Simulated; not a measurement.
# Li2, a composed functional: a self-consistent calculation at fixed positions

Program: an electronic-structure code (development build), plane waves with its own PAW datasets. The cell is a known structure type with other elements put in, at an estimated volume. It was generated, and needn't be a real material.

## Input

Lengths are in Å, energies in eV and positions fractional. Keys for the starting density, mixing and convergence are left out.

```yaml
crystal:
  lattice:
    - [1.416962, 2.45425, 0.0]
    - [-1.416962, 2.45425, 0.0]
    - [0.0, 0.0, 4.495882]
  atoms:
    - { symbol: Li, position: [0.3333, 0.3334, 0.25] }
    - { symbol: Li, position: [0.6666, 0.6667, 0.75] }
kpoints:
  mp_grid: { grid: [5, 5, 3], shift: [0, 0, 0] }
magnetization:
  spin_polarized: false
scf:
  occupations: { method: fermi_dirac, width: 0.0104 }
hamiltonian:
  pseudopotentials: { kind: paw }
  xc:
    exchange: pbe
    correlation: pbe
    exx: { coeff: 0.264, omega: 0.124 }
basis:
  ecutwfc: 420
```

## Result

The hybrid ran on the mesh above. Its free energy and density were then corrected to a 7×7×4 mesh, by adding the change that a PBE run showed between the two meshes.

- Free energy: -409.3708 eV per cell, -204.6854 eV per atom (its zero depends on the PAW datasets)
- Valence electrons: 6
- k-points at the start of the run: 18
- Spin: not polarised

Electrons near each atom are the smooth valence density's integral over a sphere (radii in Å: Li 1.40). The spheres may overlap, only waves up to 11 Å⁻¹ are summed, and the values aren't ionic charges.

| Atom | Electrons |
|---|---|
| Li 1 | 2.66 |
| Li 2 | 2.66 |

Long-wave Fourier components of the smooth valence density, as its integral over the cell times exp(-iG·r), in electrons:

| h k l | d, Å | Re | Im |
|---|---|---|---|
| 0 1 0 | 2.454 | -1.61 | 0.00 |
| 1 0 0 | 2.454 | -1.61 | 0.00 |
| 1 1 0 | 2.454 | -1.62 | 0.00 |
| 0 0 2 | 2.248 | -3.11 | 0.00 |
| 1 0 1 | 2.154 | -2.67 | 0.00 |
| 1 0 -1 | 2.154 | 2.67 | 0.00 |
| 0 1 1 | 2.154 | -2.67 | 0.00 |
| 0 1 -1 | 2.154 | 2.67 | 0.00 |
| 1 1 1 | 2.154 | 2.68 | 0.00 |
| 1 1 -1 | 2.154 | -2.68 | 0.00 |
| 1 0 2 | 1.658 | 1.34 | 0.00 |
| 1 0 -2 | 1.658 | 1.34 | 0.00 |
| 0 1 2 | 1.658 | 1.34 | 0.00 |
| 0 1 -2 | 1.658 | 1.34 | 0.00 |

This state isn't known to be the ground state.
